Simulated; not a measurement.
# K3Os2Br12, a composed functional: a self-consistent calculation at fixed positions

Program: an electronic-structure code (development build), plane waves with its own PAW datasets. The cell is a crystal's, with a point defect. It was generated, and needn't be a real material.

## Input

Lengths are in Å, energies in eV and positions fractional. Keys for the starting density, mixing and convergence are left out.

```yaml
crystal:
  lattice:
    - [-5.012136, 10.477175, 5.171852]
    - [5.060802, 0.034998, 5.150522]
    - [5.039499, 5.224119, 0.056301]
  atoms:
    - { symbol: K, position: [0.62444, 0.837593, 0.27207] }
    - { symbol: K, position: [0.382462, 0.125841, 0.736797] }
    - { symbol: K, position: [0.868001, 0.630766, 0.745426] }
    - { symbol: Os, position: [0.999617, 0.00527, 0.002182] }
    - { symbol: Os, position: [0.499008, 0.495479, 0.985064] }
    - { symbol: Br, position: [0.370075, 0.634957, 0.245218] }
    - { symbol: Br, position: [0.873676, 0.142706, 0.230427] }
    - { symbol: Br, position: [0.137679, 0.886288, 0.234523] }
    - { symbol: Br, position: [0.628864, 0.382223, 0.240626] }
    - { symbol: Br, position: [0.111852, 0.855766, 0.756937] }
    - { symbol: Br, position: [0.622934, 0.385408, 0.751625] }
    - { symbol: Br, position: [0.392263, 0.638117, 0.731761] }
    - { symbol: Br, position: [0.884944, 0.094027, 0.760147] }
    - { symbol: Br, position: [0.12936, 0.381719, 0.750874] }
    - { symbol: Br, position: [0.615298, 0.854595, 0.736513] }
    - { symbol: Br, position: [0.373585, 0.138816, 0.223822] }
    - { symbol: Br, position: [0.881526, 0.6178, 0.268335] }
kpoints:
  mp_grid: { grid: [2, 3, 3], shift: [0.5, 0.0, 0.5] }
magnetization:
  spin_polarized: false
scf:
  occupations: { method: fermi_dirac }
  lower_state_search: "off"
hamiltonian:
  pseudopotentials: { kind: paw }
  xc: { exchange: { b88: 0.25, rpw86: 0.75 }, correlation: pbe }
basis:
  ecutwfc: 420
```

## Result

- Free energy: -61314.8818 eV per cell, -3606.7578 eV per atom (its zero depends on the PAW datasets)
- Energy extrapolated to zero smearing: -61314.5924 eV per cell
- Valence electrons: 143
- k-points at the start of the run: 9
- Spin: not polarised

Electrons near each atom are the smooth valence density's integral over a sphere (radii in Å: K 1.40, Os 1.40, Br 1.40). The spheres may overlap, only waves up to 11 Å⁻¹ are summed, and the values aren't ionic charges.

| Atom | Electrons |
|---|---|
| K 1 | 7.80 |
| K 2 | 7.79 |
| K 3 | 7.79 |
| Os 4 | 14.50 |
| Os 5 | 14.73 |
| Br 6 | 6.01 |
| Br 7 | 6.07 |
| Br 8 | 5.97 |
| Br 9 | 6.04 |
| Br 10 | 6.01 |
| Br 11 | 6.18 |
| Br 12 | 6.11 |
| Br 13 | 6.08 |
| Br 14 | 5.99 |
| Br 15 | 6.15 |
| Br 16 | 6.07 |
| Br 17 | 6.04 |

Long-wave Fourier components of the smooth valence density, as its integral over the cell times exp(-iG·r), in electrons:

| h k l | d, Å | Re | Im |
|---|---|---|---|
| 1 0 0 | 11.854 | -6.74 | 5.98 |
| 1 0 1 | 6.240 | 5.85 | 1.79 |
| 0 1 0 | 6.178 | 2.86 | 7.45 |
| 0 1 1 | 6.127 | 4.15 | -8.57 |
| 1 1 1 | 5.965 | 27.2 | -6.20 |
| 2 0 0 | 5.927 | 29.2 | 7.41 |
| 1 -1 0 | 5.913 | 30.0 | -7.47 |
| 0 0 1 | 5.879 | 26.6 | 8.42 |
| 2 0 1 | 5.222 | 25.1 | 5.84 |
| 1 1 0 | 5.127 | 25.1 | -2.89 |
| 1 -1 -1 | 5.038 | 24.6 | -3.78 |
| 2 1 1 | 4.778 | -6.63 | -4.00 |
| 2 -1 0 | 4.702 | -5.15 | -1.74 |
| 1 0 -1 | 4.641 | -2.13 | -3.83 |

This state isn't known to be the ground state.
